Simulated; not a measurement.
# Si2Os2Ho, a composed functional: a self-consistent calculation at fixed positions

Program: an electronic-structure code (development build), plane waves with its own PAW datasets. The cell is a slab in vacuum. It was generated, and needn't be a real material.

## Input

Lengths are in Å, energies in eV and positions fractional. Keys for the starting density, mixing and convergence are left out.

```yaml
crystal:
  lattice:
    - [4.11806, 0.0, 0.0]
    - [-0.061471, 4.089812, 0.0]
    - [0.0, 0.0, 12.978443]
  atoms:
    - { symbol: Si, position: [0.829644, 0.757336, 0.311476] }
    - { symbol: Si, position: [0.861298, 0.833806, 0.139835] }
    - { symbol: Os, position: [0.888212, 0.28098, 0.043957] }
    - { symbol: Os, position: [0.340982, 0.824324, 0.049296] }
    - { symbol: Ho, position: [0.359542, 0.310855, 0.236198] }
kpoints:
  mp_grid: { grid: [5, 5, 1], shift: [0.0, 0.0, 0.0] }
magnetization:
  spin_polarized: false
scf:
  occupations: { method: fermi_dirac }
  lower_state_search: "off"
hamiltonian:
  pseudopotentials: { kind: paw }
  xc:
    exchange: { pbe: { weight: 1.0, kappa: 1.256, mu: 0.213 } }
    correlation: lda
basis:
  ecutwfc: 420
```

## Result

- Free energy: -35638.7554 eV per cell, -7127.7511 eV per atom (its zero depends on the PAW datasets)
- Energy extrapolated to zero smearing: -35638.3863 eV per cell
- Valence electrons: 61
- k-points at the start of the run: 13
- Spin: not polarised

Electrons near each atom are the smooth valence density's integral over a sphere (radii in Å: Si 1.40, Os 1.40, Ho 1.40). The spheres may overlap, only waves up to 11 Å⁻¹ are summed, and the values aren't ionic charges.

| Atom | Electrons |
|---|---|
| Si 1 | 3.26 |
| Si 2 | 4.38 |
| Os 3 | 14.82 |
| Os 4 | 14.83 |
| Ho 5 | 18.95 |

Long-wave Fourier components of the smooth valence density, as its integral over the cell times exp(-iG·r), in electrons:

| h k l | d, Å | Re | Im |
|---|---|---|---|
| 0 0 1 | 12.978 | 32.3 | -35.5 |
| 0 0 2 | 6.489 | 2.14 | -19.7 |
| 0 0 3 | 4.326 | 10.9 | -2.79 |
| 1 0 0 | 4.118 | -5.31 | -11.3 |
| 0 1 0 | 4.090 | -1.85 | -12.1 |
| 1 0 1 | 3.925 | -8.26 | 4.81 |
| 1 0 -1 | 3.925 | 12.4 | -10.5 |
| 0 1 1 | 3.901 | -8.55 | 2.04 |
| 0 1 -1 | 3.901 | 14.3 | -6.12 |
| 1 0 2 | 3.477 | 7.39 | 8.88 |
| 1 0 -2 | 3.477 | 14.1 | 8.43 |
| 0 1 2 | 3.460 | 5.24 | 9.54 |
| 0 1 -2 | 3.460 | 9.56 | 12.5 |
| 0 0 4 | 3.245 | 19.6 | -14.1 |

This state isn't known to be the ground state.
